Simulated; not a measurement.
# Rb4Cu11KS8, r2SCAN: a self-consistent calculation at fixed positions

Program: an electronic-structure code (development build), plane waves with its own PAW datasets. The cell is a crystal's, with a point defect. It was generated, and needn't be a real material.

## Input

Lengths are in Å, energies in eV and positions fractional. Keys for the starting density, mixing and convergence are left out.

```yaml
crystal:
  lattice:
    - [0.066067, 7.745682, -0.099513]
    - [7.529193, -1.87434, 0.146694]
    - [3.096446, 0.124273, -7.873337]
  atoms:
    - { symbol: Rb, position: [0.078833, 0.273342, 0.953033], spin: 0.0 }
    - { symbol: Rb, position: [0.566685, 0.272481, 0.962876], spin: 0.0 }
    - { symbol: Rb, position: [0.428562, 0.718753, 0.038036], spin: 0.0 }
    - { symbol: Rb, position: [0.931657, 0.728718, 0.031548], spin: 0.0 }
    - { symbol: Cu, position: [0.298666, 0.191708, 0.353795], spin: 1.0 }
    - { symbol: Cu, position: [0.798226, 0.187292, 0.355689], spin: 1.0 }
    - { symbol: K, position: [0.190141, 0.806729, 0.641225], spin: 0.0 }
    - { symbol: Cu, position: [0.698113, 0.799798, 0.644539], spin: 1.0 }
    - { symbol: Cu, position: [0.34886, 0.387849, 0.560401], spin: 1.0 }
    - { symbol: Cu, position: [0.83866, 0.373583, 0.576392], spin: 1.0 }
    - { symbol: Cu, position: [0.15797, 0.629729, 0.413253], spin: 1.0 }
    - { symbol: Cu, position: [0.645713, 0.62227, 0.415249], spin: 1.0 }
    - { symbol: Cu, position: [0.028452, 0.12289, 0.59986], spin: 1.0 }
    - { symbol: Cu, position: [0.529239, 0.126902, 0.586774], spin: 1.0 }
    - { symbol: Cu, position: [0.459667, 0.886423, 0.399462], spin: 1.0 }
    - { symbol: Cu, position: [0.970559, 0.886157, 0.403356], spin: 1.0 }
    - { symbol: S, position: [0.242691, 0.9611, 0.249377], spin: 0.0 }
    - { symbol: S, position: [0.747893, 0.954239, 0.248456], spin: 0.0 }
    - { symbol: S, position: [0.247594, 0.065862, 0.742125], spin: 0.0 }
    - { symbol: S, position: [0.746377, 0.031276, 0.755734], spin: 0.0 }
    - { symbol: S, position: [0.097912, 0.387281, 0.323263], spin: 0.0 }
    - { symbol: S, position: [0.604976, 0.384005, 0.319585], spin: 0.0 }
    - { symbol: S, position: [0.409817, 0.601411, 0.672841], spin: 0.0 }
    - { symbol: S, position: [0.899933, 0.619262, 0.672103], spin: 0.0 }
kpoints:
  mp_grid: { grid: [3, 3, 3], shift: [0.5, 0.0, 0.5] }
magnetization:
  spin_polarized: true
scf:
  occupations: { method: fermi_dirac, width: 0.0367 }
hamiltonian:
  pseudopotentials: { kind: paw }
  xc: r2scan
total_charge: -1
basis:
  ecutwfc: 500
```

## Result

- Free energy: -94844.3912 eV per cell, -3951.8496 eV per atom (its zero depends on the PAW datasets)
- Energy extrapolated to zero smearing: -94844.3775 eV per cell
- Valence electrons: 303
- k-points at the start of the run: 14
- Spin: collinear, with every site's spin moment under 0.01 μB

Electrons near each atom are the smooth valence density's integral over a sphere (radii in Å: Rb 1.40, Cu 1.40, K 1.40, S 1.32). The spheres may overlap, only waves up to 11 Å⁻¹ are summed, and the values aren't ionic charges.

| Atom | Electrons |
|---|---|
| Rb 1 | 7.51 |
| Rb 2 | 7.50 |
| Rb 3 | 7.50 |
| Rb 4 | 7.51 |
| Cu 5 | 18.71 |
| Cu 6 | 18.70 |
| K 7 | 8.51 |
| Cu 8 | 18.72 |
| Cu 9 | 18.77 |
| Cu 10 | 18.54 |
| Cu 11 | 18.63 |
| Cu 12 | 18.62 |
| Cu 13 | 18.81 |
| Cu 14 | 18.70 |
| Cu 15 | 18.70 |
| Cu 16 | 18.76 |
| S 17 | 5.59 |
| S 18 | 5.51 |
| S 19 | 5.61 |
| S 20 | 5.48 |
| S 21 | 5.45 |
| S 22 | 5.47 |
| S 23 | 5.56 |
| S 24 | 5.55 |

Long-wave Fourier components of the smooth valence density, as its integral over the cell times exp(-iG·r), in electrons:

| h k l | d, Å | Re | Im |
|---|---|---|---|
| 0 0 1 | 7.920 | -142 | -12.1 |
| 1 0 0 | 7.480 | -4.84 | 8.23 |
| 0 1 0 | 7.067 | 22.3 | -10.3 |
| 0 1 1 | 6.532 | -1.84 | 3.54 |
| 1 -1 0 | 5.963 | 11.1 | 5.21 |
| 1 0 1 | 5.788 | -6.38 | -4.63 |
| 1 -1 -1 | 5.308 | 0.16 | -11.2 |
| 1 0 -1 | 5.145 | 14.2 | -4.96 |
| 1 1 1 | 4.607 | 2.87 | -8.92 |
| 1 1 0 | 4.580 | -5.08 | 1.00 |
| 0 1 -1 | 4.541 | -13.9 | 11.0 |
| 1 -1 1 | 4.359 | -9.68 | 5.62 |
| 0 1 2 | 4.127 | -34.8 | 3.15 |
| 0 0 2 | 3.960 | 40.6 | 14.6 |

This state isn't known to be the ground state.
